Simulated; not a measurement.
# Cu4Ta4Se8, PBE: a self-consistent calculation at fixed positions

Program: an electronic-structure code (development build), plane waves with its own PAW datasets. The cell is a known structure type with other elements put in, then strained and with its atoms displaced. It was generated, and needn't be a real material.

## Input

Lengths are in Å, energies in eV and positions fractional. Keys for the starting density, mixing and convergence are left out.

```yaml
crystal:
  lattice:
    - [6.620937, -0.055471, 0.025275]
    - [-0.061772, 7.610685, 0.011238]
    - [-0.850824, 0.018005, 6.88242]
  atoms:
    - { symbol: Cu, position: [0.071078, 0.655791, 0.038064] }
    - { symbol: Cu, position: [0.935, 0.156379, 0.447709] }
    - { symbol: Cu, position: [0.948709, 0.330176, 0.947463] }
    - { symbol: Cu, position: [0.075344, 0.835867, 0.562229] }
    - { symbol: Ta, position: [0.293854, 0.053422, 0.19775] }
    - { symbol: Ta, position: [0.708246, 0.544545, 0.303549] }
    - { symbol: Ta, position: [0.703974, 0.944172, 0.813352] }
    - { symbol: Ta, position: [0.301926, 0.454201, 0.706181] }
    - { symbol: Se, position: [0.102417, 0.393389, 0.276202] }
    - { symbol: Se, position: [0.903837, 0.900467, 0.218079] }
    - { symbol: Se, position: [0.891704, 0.619847, 0.728437] }
    - { symbol: Se, position: [0.087733, 0.116353, 0.785975] }
    - { symbol: Se, position: [0.577262, 0.272804, 0.002245] }
    - { symbol: Se, position: [0.412563, 0.782635, 0.502373] }
    - { symbol: Se, position: [0.41886, 0.72696, 0.011296] }
    - { symbol: Se, position: [0.588516, 0.233189, 0.498105] }
kpoints:
  mp_grid: { grid: [3, 3, 3], shift: [0.5, 0.0, 0.0] }
magnetization:
  spin_polarized: false
scf:
  occupations: { method: fermi_dirac }
  lower_state_search: "off"
hamiltonian:
  pseudopotentials: { kind: paw }
  xc: pbe
basis:
  ecutwfc: 420
```

## Result

- Free energy: -109979.0063 eV per cell, -6873.6879 eV per atom (its zero depends on the PAW datasets)
- Energy extrapolated to zero smearing: -109978.6939 eV per cell
- Valence electrons: 256
- k-points at the start of the run: 14
- Spin: not polarised

Electrons near each atom are the smooth valence density's integral over a sphere (radii in Å: Cu 1.40, Ta 1.40, Se 1.40). The spheres may overlap, only waves up to 11 Å⁻¹ are summed, and the values aren't ionic charges.

| Atom | Electrons |
|---|---|
| Cu 1 | 18.61 |
| Cu 2 | 18.58 |
| Cu 3 | 18.67 |
| Cu 4 | 18.55 |
| Ta 5 | 10.68 |
| Ta 6 | 10.68 |
| Ta 7 | 10.68 |
| Ta 8 | 10.68 |
| Se 9 | 15.06 |
| Se 10 | 15.06 |
| Se 11 | 15.07 |
| Se 12 | 15.14 |
| Se 13 | 14.95 |
| Se 14 | 14.96 |
| Se 15 | 14.98 |
| Se 16 | 14.96 |

Long-wave Fourier components of the smooth valence density, as its integral over the cell times exp(-iG·r), in electrons:

| h k l | d, Å | Re | Im |
|---|---|---|---|
| 0 1 0 | 7.610 | 1.05 | -0.81 |
| 0 0 1 | 6.886 | 3.83 | 1.31 |
| 1 0 0 | 6.573 | 49.6 | -2.10 |
| 0 1 1 | 5.114 | -25.9 | -1.13 |
| 0 1 -1 | 5.098 | -19.1 | 0.12 |
| 1 0 -1 | 5.065 | 2.35 | -4.21 |
| 1 -1 0 | 5.014 | -16.7 | 3.18 |
| 1 1 0 | 4.936 | 20.1 | -0.23 |
| 1 0 1 | 4.495 | 1.74 | 1.19 |
| 1 -1 -1 | 4.245 | -15.6 | 3.13 |
| 1 1 -1 | 4.188 | -19.1 | 2.68 |
| 1 -1 1 | 3.886 | -17.6 | 5.10 |
| 1 1 1 | 3.855 | -26.7 | 1.60 |
| 0 2 0 | 3.805 | -40.1 | -0.16 |

This state isn't known to be the ground state.
